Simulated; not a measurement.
# Rh3B2Nd, PBE: a self-consistent calculation at fixed positions

Program: an electronic-structure code (development build), plane waves with its own PAW datasets. The cell matches entry 1510784 of the Crystallography Open Database, at 1.036 times its volume per atom.

## Input

Lengths are in Å, energies in eV and positions fractional. Keys for the starting density, mixing and convergence are left out.

```yaml
crystal:
  lattice:
    - [5.50670595, 0.0, 0.0]
    - [-2.75335298, 4.76895102, 0.0]
    - [0.0, 0.0, 3.15449369]
  atoms:
    - { symbol: Rh, position: [0.5, 0.0, 0.5], spin: 1.0 }
    - { symbol: Rh, position: [0.5, 0.5, 0.5], spin: -1.0 }
    - { symbol: Rh, position: [0.0, 0.5, 0.5], spin: 1.0 }
    - { symbol: B, position: [0.3333, 0.6667, 0.0], spin: 0.0 }
    - { symbol: B, position: [0.6666, 0.3333, 0.0], spin: 0.0 }
    - { symbol: Nd, position: [0.0, 0.0, 0.0], spin: -3.0 }
kpoints:
  mp_grid: { grid: [4, 4, 6], shift: [0.0, 0.0, 0.0] }
magnetization:
  spin_polarized: true
scf:
  occupations: { method: fermi_dirac }
hamiltonian:
  pseudopotentials: { kind: paw }
  xc: pbe
basis:
  ecutwfc: 420
```

## Result

- Free energy: -26855.4877 eV per cell, -4475.9146 eV per atom (its zero depends on the PAW datasets)
- Energy extrapolated to zero smearing: -26855.4069 eV per cell
- Valence electrons: 71
- k-points at the start of the run: 52 (the crystal's symmetry wasn't imposed)
- Spin: collinear
- Total spin moment of the cell: about -3.2 μB

Electrons near each atom are the smooth valence density's integral over a sphere (radii in Å: Rh 1.40, B 1.15, Nd 1.40). The spheres may overlap, only waves up to 11 Å⁻¹ are summed, and the values aren't ionic charges. The spin moments are the program's own, from other spheres that don't overlap.

| Atom | Electrons | Spin moment, μB |
|---|---|---|
| Rh 1 | 16.54 | 0.05 |
| Rh 2 | 16.54 | 0.04 |
| Rh 3 | 16.54 | 0.05 |
| B 4 | 2.90 | 0.01 |
| B 5 | 2.90 | 0.01 |
| Nd 6 | 11.61 | -3.18 |

Long-wave Fourier components of the smooth valence density, as its integral over the cell times exp(-iG·r), in electrons:

| h k l | d, Å | Re | Im |
|---|---|---|---|
| 0 1 0 | 4.769 | -6.17 | 0.00 |
| 1 -1 0 | 4.769 | -6.18 | 0.00 |
| 1 0 0 | 4.769 | -6.17 | 0.00 |
| 0 0 1 | 3.155 | -23.5 | 0.00 |
| 1 -2 0 | 2.753 | -1.94 | 0.00 |
| 1 1 0 | 2.753 | -1.94 | 0.00 |
| 2 -1 0 | 2.753 | -1.94 | 0.00 |
| 0 1 1 | 2.631 | 13.9 | 0.00 |
| 0 1 -1 | 2.631 | 13.9 | 0.00 |
| 1 -1 1 | 2.631 | 13.8 | 0.00 |
| 1 -1 -1 | 2.631 | 13.9 | 0.00 |
| 1 0 1 | 2.631 | 13.9 | 0.00 |
| 1 0 -1 | 2.631 | 13.9 | 0.00 |
| 0 2 0 | 2.385 | 29.1 | 0.00 |

This state isn't known to be the ground state. An open f shell has many self-consistent states, and a run often ends in a higher one.
